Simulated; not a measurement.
# F2Sr2Se2Li2, PBE: a self-consistent calculation at fixed positions

Program: an electronic-structure code (development build), plane waves with its own PAW datasets. The cell is a known structure type with other elements put in, at an estimated volume. It was generated, and needn't be a real material.

## Input

Lengths are in Å, energies in eV and positions fractional. Keys for the starting density, mixing and convergence are left out.

```yaml
crystal:
  lattice:
    - [3.9904, 0.0, 0.0]
    - [0.0, 3.9904, 0.0]
    - [0.0, 0.0, 8.684005]
  atoms:
    - { symbol: F, position: [0.25, 0.75, 0.5] }
    - { symbol: F, position: [0.75, 0.25, 0.5] }
    - { symbol: Sr, position: [0.25, 0.25, 0.1601] }
    - { symbol: Sr, position: [0.75, 0.75, 0.8399] }
    - { symbol: Se, position: [0.25, 0.25, 0.6708] }
    - { symbol: Se, position: [0.75, 0.75, 0.3292] }
    - { symbol: Li, position: [0.25, 0.75, 0.0] }
    - { symbol: Li, position: [0.75, 0.25, 0.0] }
kpoints:
  mp_grid: { grid: [5, 5, 2], shift: [0.0, 0.0, 0.5] }
magnetization:
  spin_polarized: false
scf:
  occupations: { method: fermi_dirac }
  lower_state_search: "off"
hamiltonian:
  pseudopotentials: { kind: paw }
  xc: pbe
basis:
  ecutwfc: 420
```

## Result

- Free energy: -20046.1603 eV per cell, -2505.7700 eV per atom (its zero depends on the PAW datasets)
- Energy extrapolated to zero smearing: -20046.1072 eV per cell
- Valence electrons: 72
- k-points at the start of the run: 6
- Spin: not polarised

Electrons near each atom are the smooth valence density's integral over a sphere (radii in Å: F 0.96, Sr 1.40, Se 1.40, Li 1.40). The spheres may overlap, only waves up to 11 Å⁻¹ are summed, and the values aren't ionic charges.

| Atom | Electrons |
|---|---|
| F 1 | 6.60 |
| F 2 | 6.60 |
| Sr 3 | 8.27 |
| Sr 4 | 8.27 |
| Se 5 | 14.65 |
| Se 6 | 14.65 |
| Li 7 | 3.15 |
| Li 8 | 3.15 |

Long-wave Fourier components of the smooth valence density, as its integral over the cell times exp(-iG·r), in electrons:

| h k l | d, Å | Re | Im |
|---|---|---|---|
| 0 0 1 | 8.684 | -13.2 | 0.00 |
| 0 0 2 | 4.342 | -3.04 | 0.00 |
| 0 1 1 | 3.626 | 11.9 | 0.00 |
| 0 1 -1 | 3.626 | -11.9 | 0.00 |
| 1 0 1 | 3.626 | 11.9 | 0.00 |
| 1 0 -1 | 3.626 | -11.9 | 0.00 |
| 0 1 2 | 2.938 | -25.8 | 0.00 |
| 0 1 -2 | 2.938 | 25.8 | 0.00 |
| 1 0 2 | 2.938 | -25.8 | 0.00 |
| 1 0 -2 | 2.938 | 25.8 | 0.00 |
| 0 0 3 | 2.895 | 5.04 | 0.00 |
| 1 1 0 | 2.822 | -15.0 | 0.00 |
| 1 -1 0 | 2.822 | 15.0 | 0.00 |
| 1 1 1 | 2.683 | -1.86 | 0.00 |

This state isn't known to be the ground state.
